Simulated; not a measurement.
# Sn2Ca2O6, r2SCAN: a self-consistent calculation at fixed positions

Program: an electronic-structure code (development build), plane waves with its own PAW datasets. The cell is strained, with displaced atoms. It was generated, and needn't be a real material.

## Input

Lengths are in Å, energies in eV and positions fractional. Keys for the starting density, mixing and convergence are left out.

```yaml
crystal:
  lattice:
    - [2.48481, -1.918364, -4.409778]
    - [-0.061878, 3.02205, -4.335209]
    - [3.555265, 1.892592, 4.474075]
  atoms:
    - { symbol: Sn, position: [0.164755, 0.162333, 0.485295] }
    - { symbol: Sn, position: [0.829228, 0.854654, 0.533358] }
    - { symbol: Ca, position: [0.365582, 0.373638, 0.106539] }
    - { symbol: Ca, position: [0.632745, 0.624508, 0.905535] }
    - { symbol: O, position: [0.54987, 0.94232, 0.722324] }
    - { symbol: O, position: [0.188577, 0.567189, 0.709161] }
    - { symbol: O, position: [0.961492, 0.206509, 0.719407] }
    - { symbol: O, position: [0.433008, 0.027826, 0.269182] }
    - { symbol: O, position: [0.777817, 0.435114, 0.278558] }
    - { symbol: O, position: [0.02485, 0.816969, 0.286245] }
kpoints:
  mp_grid: { grid: [4, 4, 4], shift: [0.5, 0.0, 0.5] }
magnetization:
  spin_polarized: false
scf:
  occupations: { method: methfessel_paxton, width: 0.2982 }
  lower_state_search: "off"
hamiltonian:
  pseudopotentials: { kind: paw }
  xc: r2scan
basis:
  ecutwfc: 500
```

## Result

- Free energy: -19140.6899 eV per cell, -1914.0690 eV per atom (its zero depends on the PAW datasets)
- Energy extrapolated to zero smearing: -19140.6899 eV per cell
- Valence electrons: 84
- k-points at the start of the run: 32
- Spin: not polarised

Electrons near each atom are the smooth valence density's integral over a sphere (radii in Å: Sn 1.40, Ca 1.40, O 0.95). The spheres may overlap, only waves up to 11 Å⁻¹ are summed, and the values aren't ionic charges.

| Atom | Electrons |
|---|---|
| Sn 1 | 12.92 |
| Sn 2 | 12.81 |
| Ca 3 | 8.65 |
| Ca 4 | 8.64 |
| O 5 | 5.79 |
| O 6 | 5.83 |
| O 7 | 5.83 |
| O 8 | 5.77 |
| O 9 | 5.78 |
| O 10 | 5.81 |

Long-wave Fourier components of the smooth valence density, as the integral over the cell of the density times exp(-iG·r), in electrons:

| h k l | d, Å | Re | Im |
|---|---|---|---|
| 0 0 1 | 5.155 | -15.6 | 0.63 |
| 1 0 0 | 4.574 | 4.06 | 0.40 |
| 0 1 0 | 4.488 | 5.65 | 0.11 |
| 1 1 -1 | 4.396 | 4.96 | 0.91 |
| 1 0 -1 | 4.102 | -13.9 | -1.17 |
| 0 1 -1 | 4.013 | -13.6 | 0.23 |
| 1 1 0 | 3.913 | -12.6 | -1.31 |
| 1 0 1 | 2.996 | -18.6 | 1.67 |
| 0 1 1 | 2.982 | -19.7 | 0.36 |
| 1 1 -2 | 2.969 | -19.4 | -1.15 |
| 1 -1 0 | 2.778 | 14.3 | 0.90 |
| 2 1 -1 | 2.702 | 12.2 | 0.02 |
| 1 2 -1 | 2.641 | 13.0 | 0.24 |
| 1 0 -2 | 2.614 | 7.86 | 0.23 |

This state isn't known to be the ground state.
